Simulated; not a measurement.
# Na2Sb2O6, a composed functional: a self-consistent calculation at fixed positions

Program: an electronic-structure code (development build), plane waves with its own PAW datasets. The cell is strained, with displaced atoms. It was generated, and needn't be a real material.

## Input

Lengths are in Å, energies in eV and positions fractional. Keys for the starting density, mixing and convergence are left out.

```yaml
crystal:
  lattice:
    - [2.616004, 4.571797, 0.012854]
    - [-2.593529, 4.558821, 0.007502]
    - [-0.002129, -3.031762, 5.238147]
  atoms:
    - { symbol: Na, position: [0.631959, 0.635709, 0.90706] }
    - { symbol: Na, position: [0.36256, 0.364745, 0.084758] }
    - { symbol: Sb, position: [0.839514, 0.84936, 0.522971] }
    - { symbol: Sb, position: [0.163142, 0.162728, 0.487156] }
    - { symbol: O, position: [0.800505, 0.046664, 0.291809] }
    - { symbol: O, position: [0.442158, 0.801842, 0.288116] }
    - { symbol: O, position: [0.057319, 0.436021, 0.29767] }
    - { symbol: O, position: [0.182717, 0.962843, 0.713323] }
    - { symbol: O, position: [0.556012, 0.186094, 0.694163] }
    - { symbol: O, position: [0.951, 0.563247, 0.690385] }
kpoints:
  mp_grid: { grid: [4, 4, 4], shift: [0.0, 0.0, 0.5] }
magnetization:
  spin_polarized: false
scf:
  occupations: { method: fermi_dirac }
  lower_state_search: "off"
hamiltonian:
  pseudopotentials: { kind: paw }
  xc: { exchange: r2scan, correlation: pbe }
basis:
  ecutwfc: 500
```

## Result

- Free energy: -19389.0763 eV per cell, -1938.9076 eV per atom (its zero depends on the PAW datasets)
- Energy extrapolated to zero smearing: -19389.0763 eV per cell
- Valence electrons: 84
- k-points at the start of the run: 32
- Spin: not polarised

Electrons near each atom are the smooth valence density's integral over a sphere (radii in Å: Na 1.40, Sb 1.40, O 0.95). The spheres may overlap, only waves up to 11 Å⁻¹ are summed, and the values aren't ionic charges.

| Atom | Electrons |
|---|---|
| Na 1 | 8.39 |
| Na 2 | 8.44 |
| Sb 3 | 14.35 |
| Sb 4 | 14.14 |
| O 5 | 5.83 |
| O 6 | 5.82 |
| O 7 | 5.85 |
| O 8 | 5.87 |
| O 9 | 5.93 |
| O 10 | 5.93 |

Long-wave Fourier components of the smooth valence density, as the integral over the cell of the density times exp(-iG·r), in electrons:

| h k l | d, Å | Re | Im |
|---|---|---|---|
| 0 0 1 | 5.245 | -19.9 | 0.72 |
| 1 1 -1 | 4.379 | 6.32 | -0.86 |
| 1 0 0 | 4.362 | 5.46 | -0.41 |
| 0 1 0 | 4.340 | 6.38 | -0.62 |
| 1 1 0 | 3.956 | -14.8 | 0.75 |
| 1 0 -1 | 3.922 | -15.2 | -1.22 |
| 0 1 -1 | 3.915 | -14.9 | 0.05 |
| 1 0 1 | 2.977 | -22.2 | 0.05 |
| 1 1 -2 | 2.973 | -22.7 | -0.13 |
| 0 1 1 | 2.967 | -21.6 | 1.31 |
| 2 1 -1 | 2.634 | 16.4 | -0.77 |
| 0 0 2 | 2.622 | 0.27 | -1.71 |
| 1 2 -1 | 2.622 | 16.1 | -0.68 |
| 1 -1 0 | 2.605 | 17.3 | 1.09 |

This state isn't known to be the ground state.
